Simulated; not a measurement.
# Ge4Cu2Fe4, LDA with spin-orbit coupling: a self-consistent calculation at fixed positions

Program: an electronic-structure code (development build), plane waves with its own PAW datasets. The cell is strained, with displaced atoms. It was generated, and needn't be a real material.

## Input

Lengths are in Å, energies in eV and positions fractional. Keys for the starting density, mixing and convergence are left out.

```yaml
crystal:
  lattice:
    - [4.931064, 0.160487, 0.092926]
    - [0.12799, 4.003048, -0.099367]
    - [0.126509, -0.169625, 6.964151]
  atoms:
    - { symbol: Ge, position: [0.263961, 0.50684, 0.79884] }
    - { symbol: Ge, position: [0.747802, 0.518833, 0.193055] }
    - { symbol: Cu, position: [0.018731, 0.030637, 0.001359] }
    - { symbol: Cu, position: [0.491192, 0.012682, 0.99439] }
    - { symbol: Fe, position: [0.253813, 0.47582, 0.153002] }
    - { symbol: Fe, position: [0.730536, 0.497691, 0.835188] }
    - { symbol: Fe, position: [0.026054, 0.49646, 0.519341] }
    - { symbol: Fe, position: [0.529175, 0.508913, 0.50768] }
    - { symbol: Ge, position: [0.220441, 0.988546, 0.393729] }
    - { symbol: Ge, position: [0.743388, 0.018491, 0.638675] }
kpoints:
  mp_grid: { grid: [4, 5, 3], shift: [0.5, 0.5, 0.0] }
magnetization:
  noncollinear: true
  spin_orbit: true
scf:
  occupations: { method: fermi_dirac }
hamiltonian:
  pseudopotentials: { kind: paw_fr }
  xc: lda
basis:
  ecutwfc: 420
```

## Result

- Free energy: -47656.1801 eV per cell, -4765.6180 eV per atom (its zero depends on the PAW datasets)
- Energy extrapolated to zero smearing: -47656.0063 eV per cell
- Valence electrons: 158
- k-points at the start of the run: 30
- Spin: spinor wavefunctions, with every site's spin moment under 0.01 μB

Electrons near each atom are the smooth valence density's integral over a sphere (radii in Å: Ge 1.40, Cu 1.40, Fe 1.40). The spheres may overlap, only waves up to 11 Å⁻¹ are summed, and the values aren't ionic charges.

| Atom | Electrons |
|---|---|
| Ge 1 | 13.31 |
| Ge 2 | 13.10 |
| Cu 3 | 18.75 |
| Cu 4 | 18.84 |
| Fe 5 | 15.96 |
| Fe 6 | 16.14 |
| Fe 7 | 16.21 |
| Fe 8 | 16.12 |
| Ge 9 | 13.07 |
| Ge 10 | 13.22 |

Long-wave Fourier components of the smooth valence density, as its integral over the cell times exp(-iG·r), in electrons:

| h k l | d, Å | Re | Im |
|---|---|---|---|
| 0 0 1 | 6.954 | 12.3 | 5.71 |
| 1 0 0 | 4.921 | -1.61 | -2.53 |
| 1 0 1 | 4.093 | -19.0 | -5.31 |
| 0 1 0 | 3.993 | -20.4 | -4.86 |
| 1 0 -1 | 3.944 | 13.4 | 1.31 |
| 0 1 -1 | 3.542 | 19.7 | -3.98 |
| 0 0 2 | 3.477 | 29.3 | -5.12 |
| 0 1 1 | 3.389 | 20.9 | -6.06 |
| 1 1 0 | 3.205 | 2.75 | -5.09 |
| 1 -1 0 | 3.005 | 4.73 | -0.27 |
| 1 1 -1 | 2.928 | 9.22 | -3.86 |
| 1 1 1 | 2.894 | -14.9 | 0.65 |
| 1 0 2 | 2.894 | 11.1 | -9.11 |
| 1 -1 1 | 2.824 | -9.72 | -4.45 |

A later search on this cell and these settings reached a lower state, so the state above isn't the ground state.
